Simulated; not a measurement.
# Sr2S2Cu2Cr2, r2SCAN: a self-consistent calculation at fixed positions

Program: an electronic-structure code (development build), plane waves with its own PAW datasets. The cell is a known structure type with other elements put in, at an estimated volume. It was generated, and needn't be a real material.

## Input

Lengths are in Å, energies in eV and positions fractional. Keys for the starting density, mixing and convergence are left out.

```yaml
crystal:
  lattice:
    - [4.001996, 0.0, 0.0]
    - [0.0, 4.001996, 0.0]
    - [0.0, 0.0, 8.759678]
  atoms:
    - { symbol: Sr, position: [0.25, 0.25, 0.1677] }
    - { symbol: Sr, position: [0.75, 0.75, 0.8323] }
    - { symbol: S, position: [0.25, 0.25, 0.6648] }
    - { symbol: S, position: [0.75, 0.75, 0.3352] }
    - { symbol: Cu, position: [0.25, 0.75, 0.0] }
    - { symbol: Cu, position: [0.75, 0.25, 0.0] }
    - { symbol: Cr, position: [0.25, 0.75, 0.5] }
    - { symbol: Cr, position: [0.75, 0.25, 0.5] }
kpoints:
  mp_grid: { grid: [5, 5, 2], shift: [0.0, 0.0, 0.5] }
magnetization:
  spin_polarized: false
scf:
  occupations: { method: fermi_dirac }
  lower_state_search: "off"
hamiltonian:
  pseudopotentials: { kind: paw }
  xc: r2scan
basis:
  ecutwfc: 500
```

## Result

- Free energy: -28946.7358 eV per cell, -3618.3420 eV per atom (its zero depends on the PAW datasets)
- Energy extrapolated to zero smearing: -28946.6405 eV per cell
- Valence electrons: 98
- k-points at the start of the run: 6
- Spin: not polarised

Electrons near each atom are the smooth valence density's integral over a sphere (radii in Å: Sr 1.40, S 1.32, Cu 1.40, Cr 1.40). The spheres may overlap, only waves up to 11 Å⁻¹ are summed, and the values aren't ionic charges.

| Atom | Electrons |
|---|---|
| Sr 1 | 8.44 |
| Sr 2 | 8.44 |
| S 3 | 5.45 |
| S 4 | 5.45 |
| Cu 5 | 18.81 |
| Cu 6 | 18.81 |
| Cr 7 | 13.34 |
| Cr 8 | 13.34 |

Long-wave Fourier components of the smooth valence density, as its integral over the cell times exp(-iG·r), in electrons:

| h k l | d, Å | Re | Im |
|---|---|---|---|
| 0 0 1 | 8.760 | 13.5 | 0.00 |
| 0 0 2 | 4.380 | 45.6 | 0.00 |
| 0 1 1 | 3.640 | -4.00 | 0.00 |
| 0 1 -1 | 3.640 | 4.00 | 0.00 |
| 1 0 1 | 3.640 | -4.00 | 0.00 |
| 1 0 -1 | 3.640 | 4.00 | 0.00 |
| 0 1 2 | 2.954 | -12.2 | 0.00 |
| 0 1 -2 | 2.954 | 12.2 | 0.00 |
| 1 0 2 | 2.954 | -12.2 | 0.00 |
| 1 0 -2 | 2.954 | 12.2 | 0.00 |
| 0 0 3 | 2.920 | 6.54 | 0.00 |
| 1 1 0 | 2.830 | 33.0 | 0.00 |
| 1 -1 0 | 2.830 | -33.0 | 0.00 |
| 1 1 1 | 2.693 | 8.49 | 0.00 |

This state isn't known to be the ground state.
